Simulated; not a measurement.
# Ba2Os4, PBE with spin-orbit coupling: a self-consistent calculation at fixed positions

Program: an electronic-structure code (development build), plane waves with its own PAW datasets. The cell is a known structure type with other elements put in, at an estimated volume. It was generated, and needn't be a real material.

## Input

Lengths are in Å, energies in eV and positions fractional. Keys for the starting density, mixing and convergence are left out.

```yaml
crystal:
  lattice:
    - [4.5341569, 0.0, 0.0]
    - [0.0, 3.81590938, 0.0]
    - [-1.65464077, 0.0, 8.09304775]
  atoms:
    - { symbol: Ba, position: [0.41978, 0.25, 0.2847] }
    - { symbol: Ba, position: [0.58022, 0.75, 0.7153] }
    - { symbol: Os, position: [0.82881, 0.25, 0.02234], spin: 2, spin_axis: [-0.20031, 0.0, 0.97973] }
    - { symbol: Os, position: [0.17119, 0.75, 0.97766], spin: 2, spin_axis: [-0.20031, 0.0, 0.97973] }
    - { symbol: Os, position: [0.0391, 0.25, 0.6047], spin: 2, spin_axis: [-0.20031, 0.0, 0.97973] }
    - { symbol: Os, position: [0.9609, 0.75, 0.3953], spin: 2, spin_axis: [-0.20031, 0.0, 0.97973] }
kpoints:
  mp_grid: { grid: [4, 5, 3], shift: [0.0, 0.0, 0.5] }
magnetization:
  noncollinear: true
  spin_orbit: true
scf:
  occupations: { method: fermi_dirac }
hamiltonian:
  pseudopotentials: { kind: paw_fr }
  xc: pbe
basis:
  ecutwfc: 420
```

## Result

- Free energy: -57555.3645 eV per cell, -9592.5608 eV per atom (its zero depends on the PAW datasets)
- Energy extrapolated to zero smearing: -57555.2057 eV per cell
- Valence electrons: 84
- k-points at the start of the run: 21
- Spin: spinor wavefunctions
- Total spin moment of the cell: about (0.0, 0.0, 0.0) μB

Electrons near each atom are the smooth valence density's integral over a sphere (radii in Å: Ba 1.40, Os 1.40). The spheres may overlap, only waves up to 11 Å⁻¹ are summed, and the values aren't ionic charges. The spin moments are the program's own, under a smooth weight round each atom that overlaps its neighbours', so an atom can show some of a neighbour's spin and they needn't add up to the total.

| Atom | Electrons | Spin moment (x, y, z), μB |
|---|---|---|
| Ba 1 | 7.58 | 0.00, 0.00, 0.00 |
| Ba 2 | 7.58 | 0.00, 0.00, 0.00 |
| Os 3 | 14.66 | 0.00, 0.00, 0.00 |
| Os 4 | 14.66 | 0.00, 0.00, 0.00 |
| Os 5 | 14.74 | 0.00, 0.00, 0.01 |
| Os 6 | 14.74 | 0.00, 0.00, 0.01 |

Long-wave Fourier components of the smooth valence density, as its integral over the cell times exp(-iG·r), in electrons:

| h k l | d, Å | Re | Im |
|---|---|---|---|
| 0 0 1 | 8.093 | 2.18 | 0.00 |
| 1 0 0 | 4.442 | 24.9 | 0.00 |
| 1 0 -1 | 4.272 | -5.95 | 0.00 |
| 0 0 2 | 4.046 | 18.4 | 0.00 |
| 1 0 1 | 3.602 | -3.17 | 0.00 |
| 0 1 1 | 3.451 | 1.23 | 0.00 |
| 0 1 -1 | 3.451 | -1.23 | 0.00 |
| 1 0 -2 | 3.343 | 19.0 | 0.00 |
| 1 1 0 | 2.895 | 7.98 | 0.00 |
| 1 -1 0 | 2.895 | -7.98 | 0.00 |
| 1 1 -1 | 2.846 | 4.60 | 0.00 |
| 1 -1 -1 | 2.846 | -4.60 | 0.00 |
| 0 1 2 | 2.776 | -18.2 | 0.00 |
| 0 1 -2 | 2.776 | 18.2 | 0.00 |

This state isn't known to be the ground state.
